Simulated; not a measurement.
# Ru2Cr8Mg2, a composed functional +U: a self-consistent calculation at fixed positions

Program: an electronic-structure code (development build), plane waves with its own PAW datasets. The cell is a known structure type with other elements put in, at an estimated volume. It was generated, and needn't be a real material.

## Input

Lengths are in Å, energies in eV and positions fractional. Keys for the starting density, mixing and convergence are left out.

```yaml
crystal:
  lattice:
    - [0.0, 5.667424, 0.0]
    - [5.667424, 0.0, 0.0]
    - [2.833712, 2.833712, -4.695974]
  atoms:
    - { symbol: Ru, position: [0.25, 0.25, 0.5] }
    - { symbol: Ru, position: [0.75, 0.75, 0.5] }
    - { symbol: Cr, position: [0.70555, 0.51527, 0.27918] }
    - { symbol: Cr, position: [0.51527, 0.01527, 0.27918] }
    - { symbol: Cr, position: [0.01527, 0.20555, 0.27918] }
    - { symbol: Cr, position: [0.20555, 0.70555, 0.27918] }
    - { symbol: Cr, position: [0.79445, 0.29445, 0.72082] }
    - { symbol: Cr, position: [0.98473, 0.79445, 0.72082] }
    - { symbol: Cr, position: [0.48473, 0.98473, 0.72082] }
    - { symbol: Cr, position: [0.29445, 0.48473, 0.72082] }
    - { symbol: Mg, position: [0.0, 0.0, 0.0] }
    - { symbol: Mg, position: [0.5, 0.5, 0.0] }
kpoints:
  mp_grid: { grid: [4, 4, 4], shift: [0.0, 0.0, 0.5] }
magnetization:
  spin_polarized: false
scf:
  occupations: { method: fermi_dirac, width: 0.0375 }
  lower_state_search: "off"
hamiltonian:
  pseudopotentials: { kind: paw }
  xc:
    exchange: { pbe: { weight: 1.0, kappa: 0.779, mu: 0.1139 } }
    correlation: { pbe: { weight: 1.0, beta: 0.0357 } }
  hubbard:
    projectors: all-electron-ortho-atomic
    sites:
      - { species: Cr, l: d, u_eff: 3.69 }
      - { species: Ru, l: d, u_eff: 2.86 }
basis:
  ecutwfc: 420
```

## Result

- Free energy: -42185.3328 eV per cell, -3515.4444 eV per atom (its zero depends on the PAW datasets)
- Energy extrapolated to zero smearing: -42185.3089 eV per cell
- Valence electrons: 164
- k-points at the start of the run: 11
- Spin: not polarised

Electrons near each atom are the smooth valence density's integral over a sphere (radii in Å: Ru 1.40, Cr 1.40, Mg 1.40). The spheres may overlap, only waves up to 11 Å⁻¹ are summed, and the values aren't ionic charges.

| Atom | Electrons |
|---|---|
| Ru 1 | 16.25 |
| Ru 2 | 16.25 |
| Cr 3 | 13.85 |
| Cr 4 | 13.85 |
| Cr 5 | 13.85 |
| Cr 6 | 13.85 |
| Cr 7 | 13.85 |
| Cr 8 | 13.85 |
| Cr 9 | 13.85 |
| Cr 10 | 13.85 |
| Mg 11 | 10.18 |
| Mg 12 | 10.18 |

Eigenvalues of the Hubbard occupation matrices (for one spin):

- Ru 1 4d: 0.71 0.73 0.78 0.78 0.78
- Ru 2 4d: 0.71 0.73 0.78 0.78 0.78
- Cr 3 3d: 0.34 0.36 0.62 0.66 0.69
- Cr 4 3d: 0.34 0.36 0.62 0.66 0.69
- Cr 5 3d: 0.34 0.36 0.62 0.66 0.69
- Cr 6 3d: 0.34 0.36 0.62 0.66 0.69
- Cr 7 3d: 0.34 0.36 0.62 0.66 0.69
- Cr 8 3d: 0.34 0.36 0.62 0.66 0.69
- Cr 9 3d: 0.34 0.36 0.62 0.66 0.69
- Cr 10 3d: 0.34 0.36 0.62 0.66 0.69

Long-wave Fourier components of the smooth valence density, as its integral over the cell times exp(-iG·r), in electrons:

| h k l | d, Å | Re | Im |
|---|---|---|---|
| 0 0 1 | 4.696 | -25.9 | 0.00 |
| 1 1 1 | 4.008 | 12.1 | 0.00 |
| 1 -1 0 | 4.008 | 12.1 | 0.00 |
| 1 1 0 | 3.048 | -0.93 | 0.00 |
| 1 1 2 | 3.048 | -0.93 | 0.00 |
| 1 -1 1 | 3.048 | -0.93 | 0.00 |
| 1 -1 -1 | 3.048 | -0.93 | 0.00 |
| 0 2 1 | 2.834 | 5.89 | 0.00 |
| 2 0 1 | 2.834 | 5.89 | 0.00 |
| 1 2 1 | 2.447 | 31.5 | 0.00 |
| 1 2 2 | 2.447 | 31.5 | 0.00 |
| 1 -2 0 | 2.447 | -31.5 | 0.00 |
| 1 -2 -1 | 2.447 | -31.5 | 0.00 |
| 2 1 1 | 2.447 | -31.5 | 0.00 |

A later search on this cell and these settings reached a lower state, so the state above isn't the ground state.
